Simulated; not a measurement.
# AgLa, r2SCAN: a self-consistent calculation at fixed positions

Program: an electronic-structure code (development build), plane waves with its own PAW datasets. The cell is a known structure type with other elements put in, at an estimated volume. It was generated, and needn't be a real material.

## Input

Lengths are in Å, energies in eV and positions fractional. Keys for the starting density, mixing and convergence are left out.

```yaml
crystal:
  lattice:
    - [3.769695, 0.0, 0.0]
    - [0.0, 3.769695, 0.0]
    - [0.0, 0.0, 3.769695]
  atoms:
    - { symbol: Ag, position: [0.0, 0.0, 0.0] }
    - { symbol: La, position: [0.5, 0.5, 0.5] }
kpoints:
  mp_grid: { grid: [5, 5, 5], shift: [0.5, 0.5, 0.5] }
magnetization:
  spin_polarized: false
scf:
  occupations: { method: fermi_dirac, width: 0.0143 }
  lower_state_search: "off"
hamiltonian:
  pseudopotentials: { kind: paw }
  xc: r2scan
basis:
  ecutwfc: 500
```

## Result

- Free energy: -13869.1179 eV per cell, -6934.5589 eV per atom (its zero depends on the PAW datasets)
- Energy extrapolated to zero smearing: -13869.1160 eV per cell
- Valence electrons: 30
- k-points at the start of the run: 10
- Spin: not polarised

Electrons near each atom are the smooth valence density's integral over a sphere (radii in Å: Ag 1.40, La 1.40). The spheres may overlap, only waves up to 11 Å⁻¹ are summed, and the values aren't ionic charges.

| Atom | Electrons |
|---|---|
| Ag 1 | 18.14 |
| La 2 | 8.18 |

Long-wave Fourier components of the smooth valence density, as its integral over the cell times exp(-iG·r), in electrons:

| h k l | d, Å | Re | Im |
|---|---|---|---|
| 0 0 1 | 3.770 | 9.10 | 0.00 |
| 0 1 0 | 3.770 | 9.10 | 0.00 |
| 1 0 0 | 3.770 | 9.10 | 0.00 |
| 0 1 1 | 2.666 | 14.6 | 0.00 |
| 0 1 -1 | 2.666 | 14.6 | 0.00 |
| 1 0 1 | 2.666 | 14.6 | 0.00 |
| 1 0 -1 | 2.666 | 14.6 | 0.00 |
| 1 1 0 | 2.666 | 14.6 | 0.00 |
| 1 -1 0 | 2.666 | 14.6 | 0.00 |
| 1 1 1 | 2.176 | 7.22 | 0.00 |
| 1 1 -1 | 2.176 | 7.22 | 0.00 |
| 1 -1 1 | 2.176 | 7.22 | 0.00 |
| 1 -1 -1 | 2.176 | 7.22 | 0.00 |
| 0 0 2 | 1.885 | 8.67 | 0.00 |

This state isn't known to be the ground state.
